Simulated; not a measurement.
# P6K12Be3, r2SCAN: a self-consistent calculation at fixed positions

Program: an electronic-structure code (development build), plane waves with its own PAW datasets. The cell is a slab in vacuum. It was generated, and needn't be a real material.

## Input

Lengths are in Å, energies in eV and positions fractional. Keys for the starting density, mixing and convergence are left out.

```yaml
crystal:
  lattice:
    - [10.702406, 0.0, 0.0]
    - [2.923209, -9.382211, 0.0]
    - [0.0, 0.0, 23.46813785]
  atoms:
    - { symbol: P, position: [0.141515, 0.857965, 0.41082983] }
    - { symbol: P, position: [0.017664, 0.413816, 0.50039086] }
    - { symbol: P, position: [0.837259, 0.983599, 0.60950104] }
    - { symbol: P, position: [0.659436, 0.545705, 0.40984618] }
    - { symbol: P, position: [0.525048, 0.1133, 0.51380699] }
    - { symbol: P, position: [0.358125, 0.649045, 0.61777332] }
    - { symbol: K, position: [0.059117, 0.583388, 0.39440596] }
    - { symbol: K, position: [0.917097, 0.12625, 0.48310166] }
    - { symbol: K, position: [0.752431, 0.69292, 0.58093575] }
    - { symbol: K, position: [0.754817, 0.862602, 0.44393788] }
    - { symbol: K, position: [0.587474, 0.418405, 0.53222577] }
    - { symbol: K, position: [0.413312, 0.966567, 0.6378068] }
    - { symbol: K, position: [0.552823, 0.239934, 0.3853772] }
    - { symbol: K, position: [0.431604, 0.790289, 0.48322234] }
    - { symbol: K, position: [0.257132, 0.344335, 0.59064446] }
    - { symbol: K, position: [0.257782, 0.186414, 0.44684387] }
    - { symbol: K, position: [0.075315, 0.769842, 0.53968636] }
    - { symbol: K, position: [0.939571, 0.305394, 0.63295718] }
    - { symbol: Be, position: [0.989127, 0.937341, 0.3621932] }
    - { symbol: Be, position: [0.836295, 0.486782, 0.4603657] }
    - { symbol: Be, position: [0.69964, 0.055886, 0.56460417] }
kpoints:
  mp_grid: { grid: [2, 2, 1], shift: [0.0, 0.5, 0.0] }
magnetization:
  spin_polarized: false
scf:
  occupations: { method: fermi_dirac }
  lower_state_search: "off"
hamiltonian:
  pseudopotentials: { kind: paw }
  xc: r2scan
efield:
  axis: 3
  dipole_correction: true
basis:
  ecutwfc: 500
```

## Result

- Free energy: -23345.1145 eV per cell, -1111.6721 eV per atom (its zero depends on the PAW datasets)
- Energy extrapolated to zero smearing: -23344.9124 eV per cell
- Valence electrons: 144
- k-points at the start of the run: 2
- Spin: not polarised

Electrons near each atom are the smooth valence density's integral over a sphere (radii in Å: P 1.39, K 1.40, Be 1.31). The spheres may overlap, only waves up to 11 Å⁻¹ are summed, and the values aren't ionic charges.

| Atom | Electrons |
|---|---|
| P 1 | 4.40 |
| P 2 | 4.42 |
| P 3 | 4.52 |
| P 4 | 4.23 |
| P 5 | 4.37 |
| P 6 | 4.04 |
| K 7 | 7.85 |
| K 8 | 7.84 |
| K 9 | 7.81 |
| K 10 | 7.83 |
| K 11 | 7.84 |
| K 12 | 7.80 |
| K 13 | 7.80 |
| K 14 | 7.82 |
| K 15 | 7.82 |
| K 16 | 7.84 |
| K 17 | 7.83 |
| K 18 | 7.79 |
| Be 19 | 1.65 |
| Be 20 | 1.84 |
| Be 21 | 2.32 |

Long-wave Fourier components of the smooth valence density, as its integral over the cell times exp(-iG·r), in electrons:

| h k l | d, Å | Re | Im |
|---|---|---|---|
| 0 0 1 | 23.468 | -123 | 7.66 |
| 0 0 2 | 11.734 | 72.0 | -8.60 |
| 1 0 0 | 10.218 | 2.15 | 4.24 |
| 0 1 0 | 9.382 | 2.90 | 0.09 |
| 1 0 1 | 9.368 | -0.30 | -6.51 |
| 1 0 -1 | 9.368 | -3.52 | -2.46 |
| 0 1 1 | 8.712 | -1.31 | 0.74 |
| 0 1 -1 | 8.712 | -3.06 | -2.07 |
| 1 1 0 | 8.239 | -7.19 | 3.72 |
| 0 0 3 | 7.823 | -17.9 | 1.72 |
| 1 1 1 | 7.774 | 15.4 | -6.74 |
| 1 1 -1 | 7.774 | -3.81 | -0.45 |
| 1 0 2 | 7.706 | -0.30 | 7.61 |
| 1 0 -2 | 7.706 | 2.76 | 2.12 |

This state isn't known to be the ground state.
